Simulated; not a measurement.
# Cd2C4N4, PBE: a self-consistent calculation at fixed positions

Program: an electronic-structure code (development build), plane waves with its own PAW datasets. The cell is disordered. It was generated, and needn't be a real material.

## Input

Lengths are in Å, energies in eV and positions fractional. Keys for the starting density, mixing and convergence are left out.

```yaml
crystal:
  lattice:
    - [5.99071, -0.17372, 1.183212]
    - [-0.077799, 6.564424, 0.005227]
    - [-1.830532, 0.49418, 6.798611]
  atoms:
    - { symbol: Cd, position: [0.893592, 0.744219, 0.263317] }
    - { symbol: C, position: [0.530062, 0.895234, 0.903819] }
    - { symbol: C, position: [0.418006, 0.552348, 0.419327] }
    - { symbol: C, position: [0.238645, 0.120328, 0.120041] }
    - { symbol: C, position: [0.484477, 0.973895, 0.455716] }
    - { symbol: Cd, position: [0.017686, 0.21831, 0.550769] }
    - { symbol: "N", position: [0.635455, 0.319939, 0.140345] }
    - { symbol: "N", position: [0.569085, 0.344483, 0.75499] }
    - { symbol: "N", position: [0.04009, 0.454958, 0.942091] }
    - { symbol: "N", position: [0.181404, 0.7455, 0.681818] }
kpoints:
  mp_grid: { grid: [3, 3, 3], shift: [0.5, 0.0, 0.0] }
magnetization:
  spin_polarized: false
scf:
  occupations: { method: fermi_dirac }
  lower_state_search: "off"
hamiltonian:
  pseudopotentials: { kind: paw }
  xc: pbe
basis:
  ecutwfc: 420
```

## Result

- Free energy: -18997.6778 eV per cell, -1899.7678 eV per atom (its zero depends on the PAW datasets)
- Energy extrapolated to zero smearing: -18997.4408 eV per cell
- Valence electrons: 76
- k-points at the start of the run: 14
- Spin: not polarised

Electrons near each atom are the smooth valence density's integral over a sphere (radii in Å: Cd 1.40, C 1.06, N 1.02). The spheres may overlap, only waves up to 11 Å⁻¹ are summed, and the values aren't ionic charges.

| Atom | Electrons |
|---|---|
| Cd 1 | 18.36 |
| C 2 | 2.77 |
| C 3 | 2.81 |
| C 4 | 2.81 |
| C 5 | 2.81 |
| Cd 6 | 18.33 |
| N 7 | 4.03 |
| N 8 | 4.01 |
| N 9 | 4.02 |
| N 10 | 4.05 |

Long-wave Fourier components of the smooth valence density, as the integral over the cell of the density times exp(-iG·r), in electrons:

| h k l | d, Å | Re | Im |
|---|---|---|---|
| 0 0 1 | 7.023 | -14.3 | -8.56 |
| 0 1 0 | 6.543 | -0.80 | -2.89 |
| 1 0 0 | 6.090 | 21.2 | 4.31 |
| 0 1 1 | 4.967 | 12.2 | 6.86 |
| 1 0 -1 | 4.762 | -24.7 | 9.55 |
| 0 1 -1 | 4.626 | -21.5 | 7.74 |
| 1 -1 0 | 4.538 | 5.52 | -2.42 |
| 1 0 1 | 4.456 | -0.45 | -2.68 |
| 1 1 0 | 4.382 | -6.39 | -2.63 |
| 1 -1 -1 | 3.997 | 9.86 | -1.69 |
| 1 1 -1 | 3.719 | -18.7 | -0.55 |
| 1 1 1 | 3.717 | 7.09 | 22.6 |
| 1 -1 1 | 3.650 | -22.7 | -26.2 |
| 0 0 2 | 3.511 | -2.28 | -6.73 |

This state isn't known to be the ground state.
